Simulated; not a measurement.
# P4Ta4Si4, PBE: a self-consistent calculation at fixed positions

Program: an electronic-structure code (development build), plane waves with its own PAW datasets. The cell is disordered. It was generated, and needn't be a real material.

## Input

Lengths are in Å, energies in eV and positions fractional. Keys for the starting density, mixing and convergence are left out.

```yaml
crystal:
  lattice:
    - [5.729944, -0.24565, 0.4055]
    - [-1.591477, 5.875927, -0.22373]
    - [-0.47143, 0.95056, 7.221443]
  atoms:
    - { symbol: P, position: [0.907847, 0.981636, 0.443123] }
    - { symbol: P, position: [0.965908, 0.33833, 0.561646] }
    - { symbol: P, position: [0.235478, 0.540084, 0.775442] }
    - { symbol: P, position: [0.044544, 0.817427, 0.684841] }
    - { symbol: Ta, position: [0.057198, 0.676759, 0.255976] }
    - { symbol: Ta, position: [0.303177, 0.278727, 0.245891] }
    - { symbol: Ta, position: [0.403572, 0.988584, 0.917732] }
    - { symbol: Ta, position: [0.67659, 0.589134, 0.934608] }
    - { symbol: Si, position: [0.497566, 0.864929, 0.569974] }
    - { symbol: Si, position: [0.643555, 0.042028, 0.234397] }
    - { symbol: Si, position: [0.452526, 0.328606, 0.614049] }
    - { symbol: Si, position: [0.934038, 0.255299, 0.980557] }
kpoints:
  mp_grid: { grid: [4, 3, 3], shift: [0.5, 0.5, 0.5] }
magnetization:
  spin_polarized: false
scf:
  occupations: { method: fermi_dirac }
  lower_state_search: "off"
hamiltonian:
  pseudopotentials: { kind: paw }
  xc: pbe
basis:
  ecutwfc: 420
```

## Result

- Free energy: -45286.8475 eV per cell, -3773.9040 eV per atom (its zero depends on the PAW datasets)
- Energy extrapolated to zero smearing: -45286.6836 eV per cell
- Valence electrons: 88
- k-points at the start of the run: 18
- Spin: not polarised

Electrons near each atom are the smooth valence density's integral over a sphere (radii in Å: P 1.39, Ta 1.40, Si 1.40). The spheres may overlap, only waves up to 11 Å⁻¹ are summed, and the values aren't ionic charges.

| Atom | Electrons |
|---|---|
| P 1 | 5.03 |
| P 2 | 4.43 |
| P 3 | 4.85 |
| P 4 | 4.73 |
| Ta 5 | 10.75 |
| Ta 6 | 10.87 |
| Ta 7 | 10.92 |
| Ta 8 | 10.83 |
| Si 9 | 3.27 |
| Si 10 | 3.41 |
| Si 11 | 3.12 |
| Si 12 | 3.20 |

Long-wave Fourier components of the smooth valence density, as its integral over the cell times exp(-iG·r), in electrons:

| h k l | d, Å | Re | Im |
|---|---|---|---|
| 0 0 1 | 7.254 | 9.61 | -3.84 |
| 0 1 0 | 5.767 | -2.16 | 3.04 |
| 1 0 0 | 5.474 | -0.87 | -9.47 |
| 0 1 1 | 4.781 | -7.28 | 4.82 |
| 1 -1 0 | 4.764 | -0.46 | -10.6 |
| 1 0 1 | 4.442 | -18.0 | -6.32 |
| 1 0 -1 | 4.300 | -5.05 | 10.3 |
| 0 1 -1 | 4.287 | 3.25 | 1.71 |
| 1 -1 -1 | 4.101 | 1.30 | -4.41 |
| 1 -1 1 | 3.872 | -3.26 | -10.7 |
| 0 0 2 | 3.627 | -5.45 | 8.75 |
| 1 1 0 | 3.475 | -11.9 | 2.60 |
| 1 1 1 | 3.248 | 8.23 | -6.39 |
| 0 1 2 | 3.237 | 0.79 | 2.22 |

This state isn't known to be the ground state.
